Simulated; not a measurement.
# Mo2O4, LDA +U: a self-consistent calculation at fixed positions

Program: an electronic-structure code (development build), plane waves with its own PAW datasets. The cell is a known structure type with other elements put in, at an estimated volume. It was generated, and needn't be a real material.

## Input

Lengths are in Å, energies in eV and positions fractional. Keys for the starting density, mixing and convergence are left out.

```yaml
crystal:
  lattice:
    - [4.62596292, 0.0, 0.0]
    - [0.0, 4.62596292, 0.0]
    - [0.0, 0.0, 3.04088448]
  atoms:
    - { symbol: Mo, position: [0.0, 0.0, 0.0], spin: 2.0 }
    - { symbol: Mo, position: [0.5, 0.5, 0.5], spin: -2.0 }
    - { symbol: O, position: [0.304, 0.304, 0.0] }
    - { symbol: O, position: [0.696, 0.696, 0.0] }
    - { symbol: O, position: [0.804, 0.196, 0.5] }
    - { symbol: O, position: [0.196, 0.804, 0.5] }
kpoints:
  mp_grid: { grid: [4, 4, 6], shift: [0.5, 0.5, 0.0] }
magnetization:
  spin_polarized: true
scf:
  occupations: { method: fermi_dirac, width: 0.0357 }
hamiltonian:
  pseudopotentials: { kind: paw }
  xc: lda
  hubbard:
    projectors: all-electron-ortho-atomic
    sites: [{ species: Mo, l: d, u_eff: 1.99 }]
basis:
  ecutwfc: 420
```

## Result

- Free energy: -11903.5474 eV per cell, -1983.9246 eV per atom (its zero depends on the PAW datasets)
- Energy extrapolated to zero smearing: -11903.5434 eV per cell
- Valence electrons: 52
- k-points at the start of the run: 24
- Spin: collinear
- Total spin moment of the cell: about -4.0 μB

Electrons near each atom are the smooth valence density's integral over a sphere (radii in Å: Mo 1.40, O 0.95). The spheres may overlap, only waves up to 11 Å⁻¹ are summed, and the values aren't ionic charges. The spin moments are the program's own, from other spheres that don't overlap.

| Atom | Electrons | Spin moment, μB |
|---|---|---|
| Mo 1 | 13.36 | -1.14 |
| Mo 2 | 13.36 | -1.14 |
| O 3 | 5.81 | -0.02 |
| O 4 | 5.81 | -0.02 |
| O 5 | 5.81 | -0.02 |
| O 6 | 5.81 | -0.02 |

Long-wave Fourier components of the smooth valence density, as its integral over the cell times exp(-iG·r), in electrons:

| h k l | d, Å | Re | Im |
|---|---|---|---|
| 1 1 0 | 3.271 | 18.5 | 0.00 |
| 1 -1 0 | 3.271 | 18.5 | 0.00 |
| 0 1 1 | 2.541 | 7.34 | 0.00 |
| 0 1 -1 | 2.541 | 7.34 | 0.00 |
| 1 0 1 | 2.541 | 7.34 | 0.00 |
| 1 0 -1 | 2.541 | 7.34 | 0.00 |
| 1 1 1 | 2.227 | -12.3 | 0.00 |
| 1 1 -1 | 2.227 | -12.3 | 0.00 |
| 1 -1 1 | 2.227 | 12.3 | 0.00 |
| 1 -1 -1 | 2.227 | 12.3 | 0.00 |
| 1 2 0 | 2.069 | 7.54 | 0.00 |
| 1 -2 0 | 2.069 | -7.54 | 0.00 |
| 2 1 0 | 2.069 | 7.54 | 0.00 |
| 2 -1 0 | 2.069 | -7.54 | 0.00 |

This state isn't known to be the ground state.
